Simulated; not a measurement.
# PdLi2O2, a composed functional: a self-consistent calculation at fixed positions

Program: an electronic-structure code (development build), plane waves with its own PAW datasets. The cell is a slab in vacuum. It was generated, and needn't be a real material.

## Input

Lengths are in Å, energies in eV and positions fractional. Keys for the starting density, mixing and convergence are left out.

```yaml
crystal:
  lattice:
    - [5.228098, 0.0, 0.0]
    - [-0.756916, 2.870634, 0.0]
    - [0.0, 0.0, 18.8987173]
  atoms:
    - { symbol: Pd, position: [0.120858, 0.073545, 0.49833553] }
    - { symbol: Li, position: [0.635233, 0.84105, 0.55023403] }
    - { symbol: Li, position: [0.571019, 0.280469, 0.44976598] }
    - { symbol: O, position: [0.852851, 0.465383, 0.51705974] }
    - { symbol: O, position: [0.343172, 0.696931, 0.46719462] }
kpoints:
  mp_grid: { grid: [4, 6, 1], shift: [0.0, 0.5, 0.0] }
magnetization:
  spin_polarized: false
scf:
  occupations: { method: fermi_dirac }
  lower_state_search: "off"
hamiltonian:
  pseudopotentials: { kind: paw }
  xc:
    exchange: { pbe: { weight: 1.0, kappa: 1.15, mu: 0.1872 } }
    correlation: pbe
efield:
  axis: 3
  dipole_correction: true
basis:
  ecutwfc: 420
```

## Result

- Free energy: -8492.3972 eV per cell, -1698.4794 eV per atom (its zero depends on the PAW datasets)
- Energy extrapolated to zero smearing: -8492.3971 eV per cell
- Valence electrons: 36
- k-points at the start of the run: 12
- Spin: not polarised

Electrons near each atom are the smooth valence density's integral over a sphere (radii in Å: Pd 1.40, Li 1.40, O 0.95). The spheres may overlap, only waves up to 11 Å⁻¹ are summed, and the values aren't ionic charges.

| Atom | Electrons |
|---|---|
| Pd 1 | 17.80 |
| Li 2 | 3.25 |
| Li 3 | 3.70 |
| O 4 | 5.69 |
| O 5 | 5.73 |

Long-wave Fourier components of the smooth valence density, as its integral over the cell times exp(-iG·r), in electrons:

| h k l | d, Å | Re | Im |
|---|---|---|---|
| 0 0 1 | 18.899 | -35.2 | -0.78 |
| 0 0 2 | 9.449 | 32.8 | 1.47 |
| 0 0 3 | 6.300 | -29.2 | -2.00 |
| 1 0 0 | 5.055 | 7.74 | -7.97 |
| 1 0 1 | 4.884 | -9.60 | 8.97 |
| 1 0 -1 | 4.884 | -6.07 | 6.84 |
| 0 0 4 | 4.725 | 25.0 | 2.32 |
| 1 0 2 | 4.457 | 11.5 | -9.74 |
| 1 0 -2 | 4.457 | 4.74 | -5.68 |
| 1 0 3 | 3.943 | -13.1 | 10.2 |
| 1 0 -3 | 3.943 | -3.82 | 4.63 |
| 0 0 5 | 3.780 | -20.4 | -2.41 |
| 1 0 4 | 3.452 | 14.4 | -10.4 |
| 1 0 -4 | 3.452 | 3.34 | -3.76 |

This state isn't known to be the ground state.
